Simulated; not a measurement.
# SeZr2, a composed functional: a self-consistent calculation at fixed positions

Program: an electronic-structure code (development build), plane waves with its own PAW datasets. The cell is a known structure type with other elements put in, then strained and with its atoms displaced. It was generated, and needn't be a real material.

## Input

Lengths are in Å, energies in eV and positions fractional. Keys for the starting density, mixing and convergence are left out.

```yaml
crystal:
  lattice:
    - [0.079281, 3.147446, 3.155662]
    - [3.155732, 0.028452, 3.206492]
    - [3.079991, 3.122534, 0.104193]
  atoms:
    - { symbol: Se, position: [0.996988, 0.006379, 0.987916] }
    - { symbol: Zr, position: [0.2374, 0.244121, 0.258471] }
    - { symbol: Zr, position: [0.78146, 0.744473, 0.738213] }
kpoints:
  mp_grid: { grid: [5, 5, 5], shift: [0.0, 0.0, 0.5] }
magnetization:
  spin_polarized: false
scf:
  occupations: { method: fermi_dirac }
  lower_state_search: "off"
hamiltonian:
  pseudopotentials: { kind: paw }
  xc: { exchange: r2scan, correlation: pbe }
basis:
  ecutwfc: 500
```

## Result

- Free energy: -13868.1526 eV per cell, -4622.7175 eV per atom (its zero depends on the PAW datasets)
- Energy extrapolated to zero smearing: -13868.1251 eV per cell
- Valence electrons: 40
- k-points at the start of the run: 63
- Spin: not polarised

Electrons near each atom are the smooth valence density's integral over a sphere (radii in Å: Se 1.40, Zr 1.40). The spheres may overlap, only waves up to 11 Å⁻¹ are summed, and the values aren't ionic charges.

| Atom | Electrons |
|---|---|
| Se 1 | 15.62 |
| Zr 2 | 10.29 |
| Zr 3 | 10.29 |

Long-wave Fourier components of the smooth valence density, as its integral over the cell times exp(-iG·r), in electrons:

| h k l | d, Å | Re | Im |
|---|---|---|---|
| 1 1 1 | 3.671 | 11.0 | 0.69 |
| 0 1 0 | 3.627 | 12.1 | -0.49 |
| 1 0 0 | 3.548 | 13.9 | 0.11 |
| 0 0 1 | 3.511 | 10.9 | 0.89 |
| 1 1 0 | 3.126 | -1.16 | 0.05 |
| 1 0 1 | 3.120 | -1.28 | 1.70 |
| 0 1 1 | 3.075 | -1.13 | -0.17 |
| 1 2 1 | 2.249 | 16.6 | 0.31 |
| 2 1 1 | 2.227 | 16.2 | 0.09 |
| 1 1 2 | 2.191 | 15.9 | 1.09 |
| 1 -1 0 | 2.190 | 15.9 | -0.20 |
| 0 1 -1 | 2.190 | 15.9 | -0.80 |
| 1 0 -1 | 2.139 | 15.3 | -0.97 |
| 2 2 1 | 1.917 | 8.57 | 0.19 |

This state isn't known to be the ground state.
